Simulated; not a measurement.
# CB2TbNi2, PBE: a self-consistent calculation at fixed positions

Program: an electronic-structure code (development build), plane waves with its own PAW datasets. The cell is disordered. It was generated, and needn't be a real material.

## Input

Lengths are in Å, energies in eV and positions fractional. Keys for the starting density, mixing and convergence are left out.

```yaml
crystal:
  lattice:
    - [4.192595, 0.866644, -0.491055]
    - [0.183746, 4.559831, 0.178897]
    - [0.198075, -0.449169, 3.558796]
  atoms:
    - { symbol: C, position: [0.003209, 0.30694, 0.550276] }
    - { symbol: B, position: [0.615524, 0.031287, 0.298153] }
    - { symbol: B, position: [0.344864, 0.225376, 0.925432] }
    - { symbol: Tb, position: [0.286819, 0.669135, 0.37933] }
    - { symbol: Ni, position: [0.788684, 0.789212, 0.823379] }
    - { symbol: Ni, position: [0.795718, 0.327015, 0.030921] }
kpoints:
  mp_grid: { grid: [4, 4, 5], shift: [0.0, 0.5, 0.0] }
magnetization:
  spin_polarized: false
scf:
  occupations: { method: fermi_dirac }
  lower_state_search: "off"
hamiltonian:
  pseudopotentials: { kind: paw }
  xc: pbe
basis:
  ecutwfc: 420
```

## Result

- Free energy: -22178.6560 eV per cell, -3696.4427 eV per atom (its zero depends on the PAW datasets)
- Energy extrapolated to zero smearing: -22178.2703 eV per cell
- Valence electrons: 65
- k-points at the start of the run: 40
- Spin: not polarised

Electrons near each atom are the smooth valence density's integral over a sphere (radii in Å: C 1.06, B 1.15, Tb 1.40, Ni 1.38). The spheres may overlap, only waves up to 11 Å⁻¹ are summed, and the values aren't ionic charges.

| Atom | Electrons |
|---|---|
| C 1 | 3.60 |
| B 2 | 2.84 |
| B 3 | 2.78 |
| Tb 4 | 17.13 |
| Ni 5 | 17.97 |
| Ni 6 | 18.38 |

Long-wave Fourier components of the smooth valence density, as its integral over the cell times exp(-iG·r), in electrons:

| h k l | d, Å | Re | Im |
|---|---|---|---|
| 0 1 0 | 4.429 | -9.39 | 8.89 |
| 1 0 0 | 4.179 | 5.15 | 15.4 |
| 0 0 1 | 3.572 | 9.78 | 1.15 |
| 1 1 0 | 3.463 | 6.48 | -0.17 |
| 0 1 -1 | 2.875 | 6.00 | -18.6 |
| 1 0 -1 | 2.809 | 19.7 | 19.7 |
| 1 -1 0 | 2.741 | -8.48 | 6.58 |
| 0 1 1 | 2.695 | -6.31 | -5.16 |
| 1 1 -1 | 2.631 | 0.71 | 12.5 |
| 1 0 1 | 2.630 | -10.2 | 28.7 |
| 1 1 1 | 2.363 | -6.60 | -23.0 |
| 0 2 0 | 2.215 | -22.0 | 7.88 |
| 1 -1 -1 | 2.178 | -3.71 | -25.1 |
| 1 2 0 | 2.175 | -25.2 | -3.79 |

This state isn't known to be the ground state.
